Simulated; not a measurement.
# AuNi3Sb8, PBE: a self-consistent calculation at fixed positions

Program: an electronic-structure code (development build), plane waves with its own PAW datasets. The cell is a crystal's, with a point defect. It was generated, and needn't be a real material.

## Input

Lengths are in Å, energies in eV and positions fractional. Keys for the starting density, mixing and convergence are left out.

```yaml
crystal:
  lattice:
    - [6.691052, 0.002281, 0.109547]
    - [0.002288, 6.511578, -0.082874]
    - [-2.578324, -0.07818, 5.893098]
  atoms:
    - { symbol: Au, position: [0.238116, 0.055816, 0.326049] }
    - { symbol: Ni, position: [0.700556, 0.494417, 0.236259] }
    - { symbol: Ni, position: [0.663796, 0.005256, 0.703406] }
    - { symbol: Ni, position: [0.307453, 0.525836, 0.810394] }
    - { symbol: Sb, position: [0.320635, 0.40954, 0.180645] }
    - { symbol: Sb, position: [0.628075, 0.839141, 0.279896] }
    - { symbol: Sb, position: [0.631202, 0.670583, 0.822872] }
    - { symbol: Sb, position: [0.300656, 0.133593, 0.672674] }
    - { symbol: Sb, position: [0.121462, 0.622145, 0.317616] }
    - { symbol: Sb, position: [0.856017, 0.125938, 0.131531] }
    - { symbol: Sb, position: [0.848862, 0.361065, 0.633209] }
    - { symbol: Sb, position: [0.130879, 0.846548, 0.896061] }
kpoints:
  mp_grid: { grid: [3, 3, 3], shift: [0.5, 0.5, 0.5] }
magnetization:
  spin_polarized: false
scf:
  occupations: { method: fermi_dirac }
  lower_state_search: "off"
hamiltonian:
  pseudopotentials: { kind: paw }
  xc: pbe
basis:
  ecutwfc: 420
```

## Result

- Free energy: -82538.8981 eV per cell, -6878.2415 eV per atom (its zero depends on the PAW datasets)
- Energy extrapolated to zero smearing: -82538.7715 eV per cell
- Valence electrons: 193
- k-points at the start of the run: 14
- Spin: not polarised

Electrons near each atom are the smooth valence density's integral over a sphere (radii in Å: Au 1.40, Ni 1.38, Sb 1.40). The spheres may overlap, only waves up to 11 Å⁻¹ are summed, and the values aren't ionic charges.

| Atom | Electrons |
|---|---|
| Au 1 | 18.50 |
| Ni 2 | 17.86 |
| Ni 3 | 17.74 |
| Ni 4 | 17.82 |
| Sb 5 | 13.54 |
| Sb 6 | 13.17 |
| Sb 7 | 13.24 |
| Sb 8 | 13.64 |
| Sb 9 | 13.34 |
| Sb 10 | 13.25 |
| Sb 11 | 13.05 |
| Sb 12 | 13.11 |

Long-wave Fourier components of the smooth valence density, as its integral over the cell times exp(-iG·r), in electrons:

| h k l | d, Å | Re | Im |
|---|---|---|---|
| 0 1 0 | 6.510 | -3.51 | 2.04 |
| 1 0 0 | 6.174 | -12.1 | -4.92 |
| 0 0 1 | 5.933 | 2.80 | -5.01 |
| 1 0 -1 | 5.457 | -0.20 | 8.92 |
| 1 -1 0 | 4.501 | 7.57 | 9.09 |
| 1 1 0 | 4.458 | -0.25 | -5.01 |
| 0 1 -1 | 4.442 | -7.89 | 3.44 |
| 0 1 1 | 4.330 | -12.8 | 20.2 |
| 1 1 -1 | 4.214 | 39.7 | 14.5 |
| 1 -1 -1 | 4.151 | 31.8 | 22.2 |
| 1 0 1 | 3.634 | 1.43 | -11.4 |
| 2 0 -1 | 3.311 | 11.9 | -1.31 |
| 0 2 0 | 3.255 | 40.2 | -13.6 |
| 1 -1 1 | 3.203 | -2.58 | 1.44 |

This state isn't known to be the ground state.
